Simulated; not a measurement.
# Y2Cl6, HSE06: a self-consistent calculation at fixed positions

Program: an electronic-structure code (development build), plane waves with its own PAW datasets. The cell is a known structure type with other elements put in, at an estimated volume, with no exact symmetry. It was generated, and needn't be a real material.

## Input

Lengths are in Å, energies in eV and positions fractional. Keys for the starting density, mixing and convergence are left out.

```yaml
crystal:
  lattice:
    - [6.51518008, -0.03246162, 0.0415297]
    - [-3.28570217, 5.74091517, 0.04206702]
    - [-3.23108293, 1.98713825, 5.76045647]
  atoms:
    - { symbol: "Y", position: [0.984534, 0.982444, 0.008097] }
    - { symbol: "Y", position: [0.508787, 0.50671, 0.500227] }
    - { symbol: Cl, position: [0.149038, 0.65063, 0.265145] }
    - { symbol: Cl, position: [0.381746, 0.277708, 0.257695] }
    - { symbol: Cl, position: [0.745685, 0.847687, 0.272609] }
    - { symbol: Cl, position: [0.853111, 0.332826, 0.771325] }
    - { symbol: Cl, position: [0.654943, 0.729562, 0.76595] }
    - { symbol: Cl, position: [0.256333, 0.146648, 0.738579] }
kpoints:
  mp_grid: { grid: [2, 2, 2], shift: [0, 0, 0] }
magnetization:
  spin_polarized: false
scf:
  occupations: { method: methfessel_paxton, width: 0.0409 }
hamiltonian:
  pseudopotentials: { kind: paw }
  xc: hse06
basis:
  ecutwfc: 420
```

## Result

The hybrid ran on the mesh above. Its free energy and density were then corrected to a 4×4×3 mesh, by adding the change that a PBE run showed between the two meshes.

- Free energy: -14200.1189 eV per cell, -1775.0149 eV per atom (its zero depends on the PAW datasets)
- Valence electrons: 64
- k-points at the start of the run: 8
- Spin: not polarised

Electrons near each atom are the smooth valence density's integral over a sphere (radii in Å: Y 1.40, Cl 1.28). The spheres may overlap, only waves up to 11 Å⁻¹ are summed, and the values aren't ionic charges.

| Atom | Electrons |
|---|---|
| Y 1 | 9.03 |
| Y 2 | 9.28 |
| Cl 3 | 6.38 |
| Cl 4 | 6.35 |
| Cl 5 | 6.44 |
| Cl 6 | 6.38 |
| Cl 7 | 6.39 |
| Cl 8 | 6.36 |

Long-wave Fourier components of the smooth valence density, as its integral over the cell times exp(-iG·r), in electrons:

| h k l | d, Å | Re | Im |
|---|---|---|---|
| 0 0 1 | 5.759 | -0.79 | -0.39 |
| 1 -1 -1 | 5.401 | -1.13 | 0.23 |
| 0 1 0 | 5.398 | -1.26 | 1.01 |
| 1 0 0 | 5.394 | -1.07 | 2.01 |
| 0 1 1 | 4.820 | 21.6 | 0.53 |
| 1 -1 0 | 4.750 | 22.0 | -0.64 |
| 1 0 -1 | 4.675 | 20.9 | 0.99 |
| 1 0 1 | 3.465 | 7.43 | 1.68 |
| 1 -1 -2 | 3.439 | 7.97 | 1.23 |
| 0 1 -1 | 3.412 | 5.73 | -0.45 |
| 1 -2 -1 | 3.307 | -1.30 | -0.34 |
| 1 1 0 | 3.278 | 2.46 | 1.43 |
| 2 -1 -1 | 3.257 | 1.98 | -0.22 |
| 0 1 2 | 2.987 | -0.58 | -0.30 |

This state isn't known to be the ground state.
